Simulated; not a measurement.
# SmBa2SbO6, PBE: a self-consistent calculation at fixed positions

Program: an electronic-structure code (development build), plane waves with its own PAW datasets. The cell is a slab in vacuum. It was generated, and needn't be a real material.

## Input

Lengths are in Å, energies in eV and positions fractional. Keys for the starting density, mixing and convergence are left out.

```yaml
crystal:
  lattice:
    - [5.995201, 0.0, 0.0]
    - [3.016728, 5.215622, 0.0]
    - [0.0, 0.0, 12.928939]
  atoms:
    - { symbol: Sm, position: [0.621048, 0.634793, 0.143769] }
    - { symbol: Ba, position: [0.272458, 0.310259, 0.045654] }
    - { symbol: Ba, position: [0.967832, 0.965875, 0.240193] }
    - { symbol: Sb, position: [0.285289, 0.322112, 0.328105] }
    - { symbol: O, position: [0.262548, 0.790867, 0.039375] }
    - { symbol: O, position: [0.450087, 0.453702, 0.245775] }
    - { symbol: O, position: [0.97725, 0.455622, 0.248145] }
    - { symbol: O, position: [0.814214, 0.808591, 0.042558] }
    - { symbol: O, position: [0.822543, 0.273825, 0.043209] }
    - { symbol: O, position: [0.455375, 0.974638, 0.240481] }
kpoints:
  mp_grid: { grid: [4, 4, 1], shift: [0.0, 0.5, 0.0] }
magnetization:
  spin_polarized: false
scf:
  occupations: { method: fermi_dirac }
  lower_state_search: "off"
hamiltonian:
  pseudopotentials: { kind: paw }
  xc: pbe
basis:
  ecutwfc: 420
```

## Result

- Free energy: -30032.7917 eV per cell, -3003.2792 eV per atom (its zero depends on the PAW datasets)
- Energy extrapolated to zero smearing: -30032.4895 eV per cell
- Valence electrons: 87
- k-points at the start of the run: 8
- Spin: not polarised

Electrons near each atom are the smooth valence density's integral over a sphere (radii in Å: Sm 1.40, Ba 1.40, Sb 1.40, O 0.95). The spheres may overlap, only waves up to 11 Å⁻¹ are summed, and the values aren't ionic charges.

| Atom | Electrons |
|---|---|
| Sm 1 | 13.91 |
| Ba 2 | 7.31 |
| Ba 3 | 7.33 |
| Sb 4 | 13.61 |
| O 5 | 5.41 |
| O 6 | 5.74 |
| O 7 | 5.72 |
| O 8 | 5.41 |
| O 9 | 5.42 |
| O 10 | 5.63 |

Long-wave Fourier components of the smooth valence density, as its integral over the cell times exp(-iG·r), in electrons:

| h k l | d, Å | Re | Im |
|---|---|---|---|
| 0 0 1 | 12.929 | 30.3 | -59.0 |
| 0 0 2 | 6.465 | -13.6 | -17.3 |
| 0 1 0 | 5.216 | -12.2 | -3.19 |
| 1 1 0 | 5.206 | -9.19 | -1.78 |
| 1 0 0 | 5.190 | -7.15 | -6.05 |
| 0 1 1 | 4.837 | -5.17 | 20.0 |
| 0 1 -1 | 4.837 | 1.91 | 0.20 |
| 1 1 1 | 4.829 | 3.37 | -0.58 |
| 1 1 -1 | 4.829 | 6.21 | -17.4 |
| 1 0 1 | 4.816 | -6.06 | 16.4 |
| 1 0 -1 | 4.816 | 4.27 | 1.73 |
| 0 0 3 | 4.310 | 13.2 | 2.13 |
| 0 1 2 | 4.059 | 20.1 | 6.57 |
| 0 1 -2 | 4.059 | -11.1 | 2.40 |

This state isn't known to be the ground state.
